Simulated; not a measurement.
# Nb2O8Tb2, a composed functional: a self-consistent calculation at fixed positions

Program: an electronic-structure code (development build), plane waves with its own PAW datasets. The cell is strained, with displaced atoms. It was generated, and needn't be a real material.

## Input

Lengths are in Å, energies in eV and positions fractional. Keys for the starting density, mixing and convergence are left out.

```yaml
crystal:
  lattice:
    - [3.480257, 5.779292, 0.03053]
    - [3.59212, -5.851024, 0.051008]
    - [3.296501, -0.026768, -3.959296]
  atoms:
    - { symbol: Nb, position: [0.086176, 0.887118, 0.775794] }
    - { symbol: Nb, position: [0.892054, 0.104259, 0.210193] }
    - { symbol: O, position: [0.790942, 0.731206, 0.155677] }
    - { symbol: O, position: [0.288069, 0.202379, 0.276539] }
    - { symbol: O, position: [0.239013, 0.291951, 0.802599] }
    - { symbol: O, position: [0.723356, 0.81275, 0.675981] }
    - { symbol: O, position: [0.071838, 0.642028, 0.605103] }
    - { symbol: O, position: [0.3619, 0.923654, 0.871108] }
    - { symbol: O, position: [0.95598, 0.358248, 0.358427] }
    - { symbol: O, position: [0.592173, 0.04989, 0.174884] }
    - { symbol: Tb, position: [0.621253, 0.364833, 0.711999] }
    - { symbol: Tb, position: [0.350287, 0.611211, 0.290597] }
kpoints:
  mp_grid: { grid: [4, 4, 5], shift: [0.0, 0.5, 0.5] }
magnetization:
  spin_polarized: false
scf:
  occupations: { method: fermi_dirac }
  lower_state_search: "off"
hamiltonian:
  pseudopotentials: { kind: paw }
  xc: { exchange: { pbe: 0.11, b88: 0.89 }, correlation: pbe }
basis:
  ecutwfc: 420
```

## Result

- Free energy: -33622.0478 eV per cell, -2801.8373 eV per atom (its zero depends on the PAW datasets)
- Energy extrapolated to zero smearing: -33621.2536 eV per cell
- Valence electrons: 112
- k-points at the start of the run: 40
- Spin: not polarised

Electrons near each atom are the smooth valence density's integral over a sphere (radii in Å: Nb 1.40, O 0.95, Tb 1.40). The spheres may overlap, only waves up to 11 Å⁻¹ are summed, and the values aren't ionic charges.

| Atom | Electrons |
|---|---|
| Nb 1 | 11.81 |
| Nb 2 | 11.58 |
| O 3 | 5.84 |
| O 4 | 5.59 |
| O 5 | 5.74 |
| O 6 | 5.62 |
| O 7 | 5.62 |
| O 8 | 5.64 |
| O 9 | 5.65 |
| O 10 | 5.63 |
| Tb 11 | 16.78 |
| Tb 12 | 16.86 |

Long-wave Fourier components of the smooth valence density, as its integral over the cell times exp(-iG·r), in electrons:

| h k l | d, Å | Re | Im |
|---|---|---|---|
| 1 -1 0 | 5.814 | 3.64 | 0.29 |
| 0 1 0 | 4.996 | -1.82 | -0.44 |
| 1 0 0 | 4.929 | -2.58 | -2.98 |
| 0 1 1 | 4.700 | 15.8 | 0.21 |
| 1 0 1 | 4.659 | -5.88 | -0.69 |
| 0 0 1 | 3.997 | -3.46 | -1.37 |
| 1 1 1 | 3.527 | -4.82 | 0.15 |
| 1 -1 1 | 3.299 | 39.1 | 0.77 |
| 1 -1 -1 | 3.289 | -32.5 | -3.92 |
| 1 -2 0 | 3.192 | 6.77 | -0.91 |
| 2 -1 0 | 3.140 | 7.83 | 3.53 |
| 1 -2 -1 | 3.107 | -4.38 | -1.61 |
| 2 -1 1 | 3.071 | 1.24 | -1.06 |
| 0 2 1 | 3.042 | -39.0 | -3.68 |

This state isn't known to be the ground state.
